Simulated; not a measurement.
# C6H5I, BLYP: a self-consistent calculation at fixed positions

Program: an electronic-structure code (development build), plane waves with its own PAW datasets. The system is an isolated atom, molecule or cluster in a periodic box.

## Input

Lengths are in Å, energies in eV and positions fractional. Keys for the starting density, mixing and convergence are left out.

```yaml
crystal:
  lattice:
    - [15.165522, 0.0, 0.0]
    - [0.0, 10.424649, 0.0]
    - [0.0, 0.0, 14.9638]
  atoms:
    - { symbol: C, position: [0.495225299, 0.510667839, 0.583274705] }
    - { symbol: C, position: [0.569068961, 0.513151706, 0.534483266] }
    - { symbol: C, position: [0.551180276, 0.504564527, 0.435527296] }
    - { symbol: C, position: [0.463365929, 0.486848294, 0.406080737] }
    - { symbol: C, position: [0.400110104, 0.500978442, 0.461634137] }
    - { symbol: C, position: [0.412844355, 0.506792536, 0.553709545] }
    - { symbol: H, position: [0.508183452, 0.511465034, 0.660833315] }
    - { symbol: H, position: [0.638729385, 0.507336959, 0.556270061] }
    - { symbol: I, position: [0.66534469, 0.510785902, 0.344056812] }
    - { symbol: H, position: [0.456234337, 0.495594348, 0.339166685] }
    - { symbol: H, position: [0.33465531, 0.491190511, 0.427721817] }
    - { symbol: H, position: [0.361183561, 0.489407253, 0.594841578] }
kpoints:
  mp_grid: { grid: [1, 1, 1], shift: [0.0, 0.0, 0.0] }
magnetization:
  spin_polarized: false
scf:
  occupations: { method: fermi_dirac }
  lower_state_search: "off"
hamiltonian:
  pseudopotentials: { kind: paw }
  xc: blyp
basis:
  ecutwfc: 420
```

## Result

- Free energy: -9119.4580 eV per cell, -759.9548 eV per atom (its zero depends on the PAW datasets)
- Energy extrapolated to zero smearing: -9119.4580 eV per cell
- Valence electrons: 46
- k-points at the start of the run: 1
- Spin: not polarised

Electrons near each atom are the smooth valence density's integral over a sphere (radii in Å: C 1.06, H 0.66, I 1.40). The spheres may overlap, only waves up to 11 Å⁻¹ are summed, and the values aren't ionic charges.

| Atom | Electrons |
|---|---|
| C 1 | 4.84 |
| C 2 | 4.59 |
| C 3 | 4.20 |
| C 4 | 4.99 |
| C 5 | 4.90 |
| C 6 | 4.91 |
| H 7 | 0.78 |
| H 8 | 0.85 |
| I 9 | 15.06 |
| H 10 | 0.98 |
| H 11 | 0.84 |
| H 12 | 0.98 |

Long-wave Fourier components of the smooth valence density, as its integral over the cell times exp(-iG·r), in electrons:

| h k l | d, Å | Re | Im |
|---|---|---|---|
| 1 0 0 | 15.165 | -33.6 | 10.9 |
| 0 0 1 | 14.964 | -34.4 | -13.9 |
| 1 0 1 | 10.652 | 37.3 | 2.15 |
| 1 0 -1 | 10.652 | 15.3 | -11.8 |
| 0 1 0 | 10.425 | -43.6 | 1.63 |
| 1 1 0 | 8.591 | 30.7 | -11.3 |
| 1 -1 0 | 8.591 | 33.1 | -9.18 |
| 0 1 1 | 8.554 | 33.1 | 12.1 |
| 0 1 -1 | 8.554 | 32.3 | -14.3 |
| 2 0 0 | 7.583 | 8.53 | -8.76 |
| 0 0 2 | 7.482 | 10.2 | 14.3 |
| 1 1 1 | 7.450 | -34.7 | -0.53 |
| 1 1 -1 | 7.450 | -13.9 | 11.1 |
| 1 -1 1 | 7.450 | -36.2 | -3.62 |

This state isn't known to be the ground state.
